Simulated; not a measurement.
# Mg3Sb2, PBE: a self-consistent calculation at fixed positions

Program: an electronic-structure code (development build), plane waves with its own PAW datasets. The cell is disordered. It was generated, and needn't be a real material.

## Input

Lengths are in Å, energies in eV and positions fractional. Keys for the starting density, mixing and convergence are left out.

```yaml
crystal:
  lattice:
    - [5.644846, 1.051291, 0.386715]
    - [0.373305, 5.266473, -0.228009]
    - [-0.271709, 0.142936, 4.716861]
  atoms:
    - { symbol: Mg, position: [0.891336, 0.782878, 0.045225] }
    - { symbol: Mg, position: [0.195772, 0.519372, 0.540211] }
    - { symbol: Sb, position: [0.547121, 0.867815, 0.546747] }
    - { symbol: Sb, position: [0.673189, 0.338953, 0.844385] }
    - { symbol: Mg, position: [0.239149, 0.137474, 0.043051] }
kpoints:
  mp_grid: { grid: [3, 4, 4], shift: [0.5, 0.0, 0.0] }
magnetization:
  spin_polarized: false
scf:
  occupations: { method: fermi_dirac }
  lower_state_search: "off"
hamiltonian:
  pseudopotentials: { kind: paw }
  xc: pbe
basis:
  ecutwfc: 420
```

## Result

- Free energy: -18740.0802 eV per cell, -3748.0160 eV per atom (its zero depends on the PAW datasets)
- Energy extrapolated to zero smearing: -18740.0336 eV per cell
- Valence electrons: 60
- k-points at the start of the run: 26
- Spin: not polarised

Electrons near each atom are the smooth valence density's integral over a sphere (radii in Å: Mg 1.40, Sb 1.40). The spheres may overlap, only waves up to 11 Å⁻¹ are summed, and the values aren't ionic charges.

| Atom | Electrons |
|---|---|
| Mg 1 | 8.86 |
| Mg 2 | 8.80 |
| Sb 3 | 13.07 |
| Sb 4 | 13.05 |
| Mg 5 | 8.81 |

Long-wave Fourier components of the smooth valence density, as its integral over the cell times exp(-iG·r), in electrons:

| h k l | d, Å | Re | Im |
|---|---|---|---|
| 1 0 0 | 5.573 | -7.59 | 3.40 |
| 0 1 0 | 5.118 | 0.56 | 1.53 |
| 0 0 1 | 4.725 | 3.30 | 10.7 |
| 1 1 0 | 4.347 | -9.71 | 2.84 |
| 1 0 1 | 3.642 | 3.17 | -1.50 |
| 1 0 -1 | 3.567 | 17.4 | 14.2 |
| 0 1 -1 | 3.510 | -1.22 | -5.08 |
| 0 1 1 | 3.435 | 9.09 | -16.8 |
| 1 -1 0 | 3.374 | -0.71 | -2.05 |
| 1 1 -1 | 3.202 | 5.54 | -8.64 |
| 1 1 1 | 3.196 | 6.87 | 5.96 |
| 2 0 0 | 2.787 | -8.49 | -9.92 |
| 1 -1 1 | 2.782 | 14.3 | -33.2 |
| 2 1 0 | 2.752 | -0.78 | 20.3 |

This state isn't known to be the ground state.
